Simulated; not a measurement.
# Bi2Cl4, r2SCAN with spin-orbit coupling: a self-consistent calculation at fixed positions

Program: an electronic-structure code (development build), plane waves with its own PAW datasets. The cell is a known structure type with other elements put in, then strained and with its atoms displaced. It was generated, and needn't be a real material.

## Input

Lengths are in Å, energies in eV and positions fractional. Keys for the starting density, mixing and convergence are left out.

```yaml
crystal:
  lattice:
    - [6.450564, -0.011482, -0.036288]
    - [-0.012731, 7.134656, 0.098686]
    - [-0.021188, 0.051965, 3.723208]
  atoms:
    - { symbol: Bi, position: [0.967266, 0.007605, 0.016539] }
    - { symbol: Bi, position: [0.556541, 0.516242, 0.454414] }
    - { symbol: Cl, position: [0.253918, 0.345241, 0.945317] }
    - { symbol: Cl, position: [0.716297, 0.689182, 0.947749] }
    - { symbol: Cl, position: [0.782752, 0.180614, 0.590642] }
    - { symbol: Cl, position: [0.231618, 0.857824, 0.474648] }
kpoints:
  mp_grid: { grid: [3, 3, 5], shift: [0.5, 0.0, 0.5] }
magnetization:
  noncollinear: true
  spin_orbit: true
scf:
  occupations: { method: fermi_dirac, width: 0.0289 }
hamiltonian:
  pseudopotentials: { kind: paw_fr }
  xc: r2scan
basis:
  ecutwfc: 500
```

## Result

- Free energy: -29089.4476 eV per cell, -4848.2413 eV per atom (its zero depends on the PAW datasets)
- Energy extrapolated to zero smearing: -29089.4453 eV per cell
- Valence electrons: 58
- k-points at the start of the run: 23
- Spin: spinor wavefunctions, with every site's spin moment under 0.01 μB

Electrons near each atom are the smooth valence density's integral over a sphere (radii in Å: Bi 1.40, Cl 1.28). The spheres may overlap, only waves up to 11 Å⁻¹ are summed, and the values aren't ionic charges.

| Atom | Electrons |
|---|---|
| Bi 1 | 12.87 |
| Bi 2 | 12.85 |
| Cl 3 | 6.17 |
| Cl 4 | 6.38 |
| Cl 5 | 6.38 |
| Cl 6 | 6.22 |

Long-wave Fourier components of the smooth valence density, as its integral over the cell times exp(-iG·r), in electrons:

| h k l | d, Å | Re | Im |
|---|---|---|---|
| 0 1 0 | 7.133 | 0.72 | 0.49 |
| 1 0 0 | 6.450 | 1.02 | 6.44 |
| 1 -1 0 | 4.792 | 23.3 | 1.38 |
| 1 1 0 | 4.776 | 21.9 | -4.60 |
| 0 0 1 | 3.722 | 0.55 | 0.97 |
| 0 2 0 | 3.566 | 9.94 | -0.76 |
| 0 1 1 | 3.338 | 12.1 | -0.08 |
| 0 1 -1 | 3.263 | 6.85 | -1.68 |
| 1 0 -1 | 3.240 | 15.5 | -1.99 |
| 2 0 0 | 3.225 | -0.43 | -2.86 |
| 1 0 1 | 3.208 | 12.3 | 0.88 |
| 1 -2 0 | 3.125 | -12.5 | 0.60 |
| 1 2 0 | 3.117 | 13.5 | 2.84 |
| 1 -1 -1 | 2.979 | 13.4 | 7.75 |

This state isn't known to be the ground state.
